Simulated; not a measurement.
# Ce2RhN3, PBE: a self-consistent calculation at fixed positions

Program: an electronic-structure code (development build), plane waves with its own PAW datasets. The cell is a known structure type with other elements put in, then strained and with its atoms displaced. It was generated, and needn't be a real material.

## Input

Lengths are in Å, energies in eV and positions fractional. Keys for the starting density, mixing and convergence are left out.

```yaml
crystal:
  lattice:
    - [0.009416, 3.49492, 0.005029]
    - [3.80178, 0.010251, -0.010784]
    - [1.923513, 1.74349, -6.363409]
  atoms:
    - { symbol: Ce, position: [0.29217, 0.346242, 0.279837] }
    - { symbol: Ce, position: [0.685923, 0.714913, 0.681933] }
    - { symbol: Rh, position: [0.042392, 0.99795, 0.994895] }
    - { symbol: "N", position: [0.006456, 0.491584, 0.993981] }
    - { symbol: "N", position: [0.154735, 0.12906, 0.706475] }
    - { symbol: "N", position: [0.73712, 0.82892, 0.354416] }
kpoints:
  mp_grid: { grid: [5, 5, 3], shift: [0.0, 0.0, 0.5] }
magnetization:
  spin_polarized: true
scf:
  occupations: { method: fermi_dirac }
hamiltonian:
  pseudopotentials: { kind: paw }
  xc: pbe
basis:
  ecutwfc: 420
```

## Result

- Free energy: -20711.1925 eV per cell, -3451.8654 eV per atom (its zero depends on the PAW datasets)
- Energy extrapolated to zero smearing: -20711.0925 eV per cell
- Valence electrons: 56
- k-points at the start of the run: 38
- Spin: collinear, with every site's spin moment under 0.01 μB

Electrons near each atom are the smooth valence density's integral over a sphere (radii in Å: Ce 1.40, Rh 1.40, N 1.02). The spheres may overlap, only waves up to 11 Å⁻¹ are summed, and the values aren't ionic charges.

| Atom | Electrons |
|---|---|
| Ce 1 | 9.44 |
| Ce 2 | 9.61 |
| Rh 3 | 17.16 |
| N 4 | 5.06 |
| N 5 | 4.97 |
| N 6 | 4.85 |

Long-wave Fourier components of the smooth valence density, as its integral over the cell times exp(-iG·r), in electrons:

| h k l | d, Å | Re | Im |
|---|---|---|---|
| 0 0 1 | 6.360 | 10.0 | 0.77 |
| 0 1 1 | 3.648 | 2.82 | 0.62 |
| 0 1 0 | 3.637 | 8.17 | 1.55 |
| 1 0 0 | 3.373 | 13.0 | -2.82 |
| 1 0 1 | 3.368 | 11.8 | -3.60 |
| 0 0 2 | 3.180 | 2.75 | 0.56 |
| 0 1 2 | 2.839 | 7.59 | 2.36 |
| 0 1 -1 | 2.823 | 8.50 | -4.83 |
| 1 0 -1 | 2.701 | 14.6 | -6.59 |
| 1 0 2 | 2.693 | 12.3 | 0.26 |
| 1 1 1 | 2.580 | 17.5 | -0.58 |
| 1 -1 0 | 2.566 | 17.7 | 0.62 |
| 1 1 2 | 2.392 | 5.32 | -1.80 |
| 1 1 0 | 2.389 | -1.76 | -3.23 |

This state isn't known to be the ground state. An open f shell has many self-consistent states, and a run often ends in a higher one.
